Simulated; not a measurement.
# Fe2Se2, PBE +U: a self-consistent calculation at fixed positions

Program: an electronic-structure code (development build), plane waves with its own PAW datasets. The cell is a known structure type with other elements put in, at an estimated volume. It was generated, and needn't be a real material.

## Input

Lengths are in Å, energies in eV and positions fractional. Keys for the starting density, mixing and convergence are left out.

```yaml
crystal:
  lattice:
    - [2.7177412, 2.7177412, 0.0]
    - [-2.7177412, 2.7177412, 0.0]
    - [0.0, 0.0, 5.43548239]
  atoms:
    - { symbol: Fe, position: [0.0, 0.0, 0.0], spin: 4.0 }
    - { symbol: Fe, position: [0.5, 0.5, 0.5], spin: 4.0 }
    - { symbol: Se, position: [0.0, 0.0, 0.5] }
    - { symbol: Se, position: [0.5, 0.5, 0.0] }
kpoints:
  mp_grid: { grid: [5, 5, 4], shift: [0.0, 0.0, 0.5] }
magnetization:
  spin_polarized: true
scf:
  occupations: { method: fermi_dirac }
  lower_state_search: full
hamiltonian:
  pseudopotentials: { kind: paw }
  xc: pbe
  hubbard:
    projectors: all-electron-ortho-atomic
    sites: [{ species: Fe, l: d, u_eff: 3.0 }]
basis:
  ecutwfc: 420
```

## Result

- Free energy: -19896.7825 eV per cell, -4974.1956 eV per atom (its zero depends on the PAW datasets)
- Energy extrapolated to zero smearing: -19896.7797 eV per cell
- Valence electrons: 64
- k-points at the start of the run: 50 (the crystal's symmetry wasn't imposed)
- Spin: collinear
- Total spin moment of the cell: about 0.0 μB

Electrons near each atom are the smooth valence density's integral over a sphere (radii in Å: Fe 1.40, Se 1.40). The spheres may overlap, only waves up to 11 Å⁻¹ are summed, and the values aren't ionic charges. The spin moments are the program's own, from other spheres that don't overlap.

| Atom | Electrons | Spin moment, μB |
|---|---|---|
| Fe 1 | 14.96 | -3.58 |
| Fe 2 | 14.96 | 3.58 |
| Se 3 | 15.11 | 0.04 |
| Se 4 | 15.11 | -0.04 |

Long-wave Fourier components of the smooth valence density, as the integral over the cell of the density times exp(-iG·r), in electrons:

| h k l | d, Å | Re | Im |
|---|---|---|---|
| 0 1 1 | 3.138 | 0.58 | 0.00 |
| 0 1 -1 | 3.138 | 0.73 | 0.00 |
| 1 0 1 | 3.138 | 0.65 | 0.00 |
| 1 0 -1 | 3.138 | 0.65 | 0.00 |
| 1 1 0 | 2.718 | 41.6 | 0.00 |
| 1 -1 0 | 2.718 | 41.6 | 0.00 |
| 0 0 2 | 2.718 | 41.7 | 0.00 |
| 1 1 1 | 2.431 | 0.03 | 0.00 |
| 1 1 -1 | 2.431 | -0.17 | 0.00 |
| 1 -1 1 | 2.431 | 0.17 | 0.00 |
| 1 -1 -1 | 2.431 | -0.03 | 0.00 |
| 1 0 2 | 2.219 | 0.15 | 0.00 |
| 1 0 -2 | 2.219 | -0.15 | 0.00 |
| 0 2 0 | 1.922 | 31.1 | 0.00 |

This state isn't known to be the ground state.
